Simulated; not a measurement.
# I6PdB2, PBEsol: a self-consistent calculation at fixed positions

Program: an electronic-structure code (development build), plane waves with its own PAW datasets. The cell is a known structure type with other elements put in, at an estimated volume. It was generated, and needn't be a real material.

## Input

Lengths are in Å, energies in eV and positions fractional. Keys for the starting density, mixing and convergence are left out.

```yaml
crystal:
  lattice:
    - [0.0, 5.167972, 5.167972]
    - [5.167972, 0.0, 5.167972]
    - [5.167972, 5.167972, 0.0]
  atoms:
    - { symbol: I, position: [0.762, 0.238, 0.238] }
    - { symbol: I, position: [0.238, 0.762, 0.238] }
    - { symbol: I, position: [0.238, 0.762, 0.762] }
    - { symbol: I, position: [0.762, 0.238, 0.762] }
    - { symbol: I, position: [0.238, 0.238, 0.762] }
    - { symbol: I, position: [0.762, 0.762, 0.238] }
    - { symbol: Pd, position: [0.0, 0.0, 0.0] }
    - { symbol: B, position: [0.25, 0.25, 0.25] }
    - { symbol: B, position: [0.75, 0.75, 0.75] }
kpoints:
  mp_grid: { grid: [3, 3, 3], shift: [0.0, 0.0, 0.0] }
magnetization:
  spin_polarized: false
scf:
  occupations: { method: fermi_dirac }
  lower_state_search: "off"
hamiltonian:
  pseudopotentials: { kind: paw }
  xc: pbesol
basis:
  ecutwfc: 420
```

## Result

- Free energy: -51795.0710 eV per cell, -5755.0079 eV per atom (its zero depends on the PAW datasets)
- Energy extrapolated to zero smearing: -51795.0162 eV per cell
- Valence electrons: 126
- k-points at the start of the run: 4
- Spin: not polarised

Electrons near each atom are the smooth valence density's integral over a sphere (radii in Å: I 1.40, Pd 1.40, B 1.15). The spheres may overlap, only waves up to 11 Å⁻¹ are summed, and the values aren't ionic charges.

| Atom | Electrons |
|---|---|
| I 1 | 15.13 |
| I 2 | 15.13 |
| I 3 | 15.13 |
| I 4 | 15.13 |
| I 5 | 15.13 |
| I 6 | 15.13 |
| Pd 7 | 18.07 |
| B 8 | 1.73 |
| B 9 | 1.73 |

Long-wave Fourier components of the smooth valence density, as its integral over the cell times exp(-iG·r), in electrons:

| h k l | d, Å | Re | Im |
|---|---|---|---|
| 0 0 1 | 5.968 | 22.5 | 0.00 |
| 0 1 0 | 5.968 | 22.5 | 0.00 |
| 1 0 0 | 5.968 | 22.5 | 0.00 |
| 1 1 1 | 5.968 | 22.5 | 0.00 |
| 0 1 1 | 5.168 | 39.2 | 0.00 |
| 1 0 1 | 5.168 | 39.2 | 0.00 |
| 1 1 0 | 5.168 | 39.2 | 0.00 |
| 0 1 -1 | 3.654 | -7.05 | 0.00 |
| 1 0 -1 | 3.654 | -7.05 | 0.00 |
| 1 1 2 | 3.654 | -7.05 | 0.00 |
| 1 2 1 | 3.654 | -7.05 | 0.00 |
| 1 -1 0 | 3.654 | -7.05 | 0.00 |
| 2 1 1 | 3.654 | -7.05 | 0.00 |
| 0 1 2 | 3.116 | 10.4 | 0.00 |

This state isn't known to be the ground state.
